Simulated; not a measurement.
# Mg6C2, r2SCAN: a self-consistent calculation at fixed positions

Program: an electronic-structure code (development build), plane waves with its own PAW datasets. The cell is a known structure type with other elements put in, then strained and with its atoms displaced. It was generated, and needn't be a real material.

## Input

Lengths are in Å, energies in eV and positions fractional. Keys for the starting density, mixing and convergence are left out.

```yaml
crystal:
  lattice:
    - [4.422872, -0.002234, 0.05796]
    - [-2.213371, 3.709185, -0.033522]
    - [0.105677, -0.009563, 7.955996]
  atoms:
    - { symbol: Mg, position: [0.323508, 0.688301, 0.589283] }
    - { symbol: Mg, position: [0.733116, 0.368025, 0.077333] }
    - { symbol: Mg, position: [0.336892, 0.622637, 0.910763] }
    - { symbol: Mg, position: [0.710344, 0.409645, 0.388295] }
    - { symbol: C, position: [0.948454, 0.977658, 0.247899] }
    - { symbol: C, position: [0.987981, 0.016209, 0.766545] }
    - { symbol: Mg, position: [0.381078, 0.705768, 0.257669] }
    - { symbol: Mg, position: [0.650606, 0.334799, 0.767165] }
kpoints:
  mp_grid: { grid: [5, 5, 3], shift: [0.0, 0.0, 0.0] }
magnetization:
  spin_polarized: false
scf:
  occupations: { method: fermi_dirac }
  lower_state_search: "off"
hamiltonian:
  pseudopotentials: { kind: paw }
  xc: r2scan
basis:
  ecutwfc: 500
```

## Result

- Free energy: -12051.7717 eV per cell, -1506.4715 eV per atom (its zero depends on the PAW datasets)
- Energy extrapolated to zero smearing: -12051.7137 eV per cell
- Valence electrons: 68
- k-points at the start of the run: 38
- Spin: not polarised

Electrons near each atom are the smooth valence density's integral over a sphere (radii in Å: Mg 1.40, C 1.06). The spheres may overlap, only waves up to 11 Å⁻¹ are summed, and the values aren't ionic charges.

| Atom | Electrons |
|---|---|
| Mg 1 | 9.01 |
| Mg 2 | 9.13 |
| Mg 3 | 9.14 |
| Mg 4 | 9.11 |
| C 5 | 3.32 |
| C 6 | 3.27 |
| Mg 7 | 9.29 |
| Mg 8 | 9.20 |

Long-wave Fourier components of the smooth valence density, as its integral over the cell times exp(-iG·r), in electrons:

| h k l | d, Å | Re | Im |
|---|---|---|---|
| 0 0 1 | 7.954 | 2.13 | -0.53 |
| 0 0 2 | 3.977 | -8.80 | 4.31 |
| 1 -1 0 | 3.800 | -15.3 | 1.09 |
| 1 0 0 | 3.796 | -14.8 | 3.87 |
| 0 1 0 | 3.708 | -20.5 | 3.59 |
| 1 -1 1 | 3.461 | -0.17 | 1.51 |
| 1 0 1 | 3.455 | 4.97 | 1.22 |
| 1 0 -1 | 3.398 | -4.29 | 3.25 |
| 1 -1 -1 | 3.397 | 0.82 | 0.16 |
| 0 1 -1 | 3.364 | -4.51 | -4.62 |
| 0 1 1 | 3.358 | 0.88 | -3.99 |
| 1 -1 2 | 2.781 | -2.32 | 4.23 |
| 1 0 2 | 2.776 | -0.55 | -4.41 |
| 1 0 -2 | 2.717 | 3.38 | 0.59 |

This state isn't known to be the ground state.
